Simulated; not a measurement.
# PbF3Zr, PBE: a self-consistent calculation at fixed positions

Program: an electronic-structure code (development build), plane waves with its own PAW datasets. The cell is a known structure type with other elements put in, then strained and with its atoms displaced. It was generated, and needn't be a real material.

## Input

Lengths are in Å, energies in eV and positions fractional. Keys for the starting density, mixing and convergence are left out.

```yaml
crystal:
  lattice:
    - [3.062641, 3.136156, 0.008697]
    - [3.108906, -3.182366, 0.069313]
    - [-0.054753, 0.042494, -4.300565]
  atoms:
    - { symbol: Pb, position: [0.00171, 0.999859, 0.002968] }
    - { symbol: F, position: [0.493622, 0.042492, 0.498668] }
    - { symbol: F, position: [0.957499, 0.529977, 0.499839] }
    - { symbol: F, position: [0.46837, 0.508428, 0.991806] }
    - { symbol: Zr, position: [0.465962, 0.530188, 0.502593] }
kpoints:
  mp_grid: { grid: [4, 4, 4], shift: [0.0, 0.5, 0.0] }
magnetization:
  spin_polarized: false
scf:
  occupations: { method: fermi_dirac }
  lower_state_search: "off"
hamiltonian:
  pseudopotentials: { kind: paw }
  xc: pbe
basis:
  ecutwfc: 420
```

## Result

- Free energy: -18517.3684 eV per cell, -3703.4737 eV per atom (its zero depends on the PAW datasets)
- Energy extrapolated to zero smearing: -18517.2681 eV per cell
- Valence electrons: 47
- k-points at the start of the run: 32
- Spin: not polarised

Electrons near each atom are the smooth valence density's integral over a sphere (radii in Å: Pb 1.40, F 0.96, Zr 1.40). The spheres may overlap, only waves up to 11 Å⁻¹ are summed, and the values aren't ionic charges.

| Atom | Electrons |
|---|---|
| Pb 1 | 11.90 |
| F 2 | 6.70 |
| F 3 | 6.71 |
| F 4 | 6.73 |
| Zr 5 | 10.00 |

Long-wave Fourier components of the smooth valence density, as its integral over the cell times exp(-iG·r), in electrons:

| h k l | d, Å | Re | Im |
|---|---|---|---|
| 0 1 0 | 4.446 | -4.19 | 1.40 |
| 1 0 0 | 4.382 | -4.16 | -1.67 |
| 0 0 1 | 4.299 | -4.26 | 0.21 |
| 1 -1 0 | 3.159 | 8.56 | -0.43 |
| 0 1 -1 | 3.140 | 8.43 | 0.15 |
| 1 1 0 | 3.085 | 8.25 | 1.67 |
| 1 0 -1 | 3.076 | 8.23 | -0.64 |
| 1 0 1 | 3.062 | 8.32 | -1.61 |
| 0 1 1 | 3.043 | 7.92 | -0.94 |
| 1 -1 1 | 2.569 | 15.6 | 3.19 |
| 1 1 -1 | 2.537 | 15.9 | -0.45 |
| 1 -1 -1 | 2.522 | 15.6 | 2.69 |
| 1 1 1 | 2.477 | 15.6 | 0.09 |
| 0 2 0 | 2.223 | 21.1 | -5.79 |

This state isn't known to be the ground state.
